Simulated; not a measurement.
# PrO6C3H3, PBEsol: a self-consistent calculation at fixed positions

Program: an electronic-structure code (development build), plane waves with its own PAW datasets. The cell is a crystal's, with a point defect. It was generated, and needn't be a real material.

## Input

Lengths are in Å, energies in eV and positions fractional. Keys for the starting density, mixing and convergence are left out.

```yaml
crystal:
  lattice:
    - [5.167082, 3.009196, 1.347583]
    - [-5.177784, 3.040977, 1.317692]
    - [0.022172, -6.030754, 1.288833]
  atoms:
    - { symbol: Pr, position: [0.489914, 0.490746, 0.479423] }
    - { symbol: O, position: [0.369545, 0.378689, 0.783592] }
    - { symbol: O, position: [0.791437, 0.387301, 0.381151] }
    - { symbol: O, position: [0.344216, 0.750665, 0.35307] }
    - { symbol: O, position: [0.078294, 0.084001, 0.814772] }
    - { symbol: O, position: [0.814508, 0.070914, 0.06318] }
    - { symbol: O, position: [0.024304, 0.777485, 0.035434] }
    - { symbol: C, position: [0.10089, 0.089602, 0.640436] }
    - { symbol: C, position: [0.660155, 0.108643, 0.111871] }
    - { symbol: H, position: [0.109447, 0.675664, 0.110877] }
    - { symbol: H, position: [0.84887, 0.839152, 0.322828] }
    - { symbol: H, position: [0.349406, 0.859939, 0.872019] }
    - { symbol: C, position: [0.849816, 0.327013, 0.852275] }
kpoints:
  mp_grid: { grid: [5, 5, 5], shift: [0.0, 0.0, 0.5] }
magnetization:
  spin_polarized: false
scf:
  occupations: { method: gaussian, width: 0.1435 }
  lower_state_search: "off"
hamiltonian:
  pseudopotentials: { kind: paw }
  xc: pbesol
total_charge: -1
basis:
  ecutwfc: 420
```

## Result

- Free energy: -10978.6848 eV per cell, -844.5142 eV per atom (its zero depends on the PAW datasets)
- Energy extrapolated to zero smearing: -10978.5669 eV per cell
- Valence electrons: 65
- k-points at the start of the run: 63
- Spin: not polarised

Electrons near each atom are the smooth valence density's integral over a sphere (radii in Å: Pr 1.40, O 0.95, C 1.06, H 0.66). The spheres may overlap, only waves up to 11 Å⁻¹ are summed, and the values aren't ionic charges.

| Atom | Electrons |
|---|---|
| Pr 1 | 10.48 |
| O 2 | 6.00 |
| O 3 | 6.03 |
| O 4 | 5.61 |
| O 5 | 6.19 |
| O 6 | 6.13 |
| O 7 | 5.72 |
| C 8 | 6.14 |
| C 9 | 6.05 |
| H 10 | 1.10 |
| H 11 | 0.82 |
| H 12 | 0.85 |
| C 13 | 3.30 |

Long-wave Fourier components of the smooth valence density, as its integral over the cell times exp(-iG·r), in electrons:

| h k l | d, Å | Re | Im |
|---|---|---|---|
| 0 1 -1 | 5.228 | 6.61 | -2.21 |
| 1 0 -1 | 5.200 | 6.95 | 0.24 |
| 1 -1 0 | 5.172 | 7.27 | 1.23 |
| 1 0 0 | 3.631 | 1.92 | 0.40 |
| 0 1 0 | 3.620 | -1.34 | -5.17 |
| 0 0 1 | 3.611 | 1.28 | 0.06 |
| 1 1 -2 | 3.018 | -7.24 | 1.03 |
| 1 -2 1 | 3.002 | -8.45 | 0.94 |
| 1 1 -1 | 2.993 | -5.55 | 14.4 |
| 2 -1 -1 | 2.986 | -7.55 | -2.13 |
| 1 -1 1 | 2.971 | -2.58 | 14.2 |
| 1 -1 -1 | 2.950 | -3.97 | -12.7 |
| 0 2 -2 | 2.614 | 13.7 | 0.64 |
| 2 0 -2 | 2.600 | 14.2 | 1.11 |

This state isn't known to be the ground state.
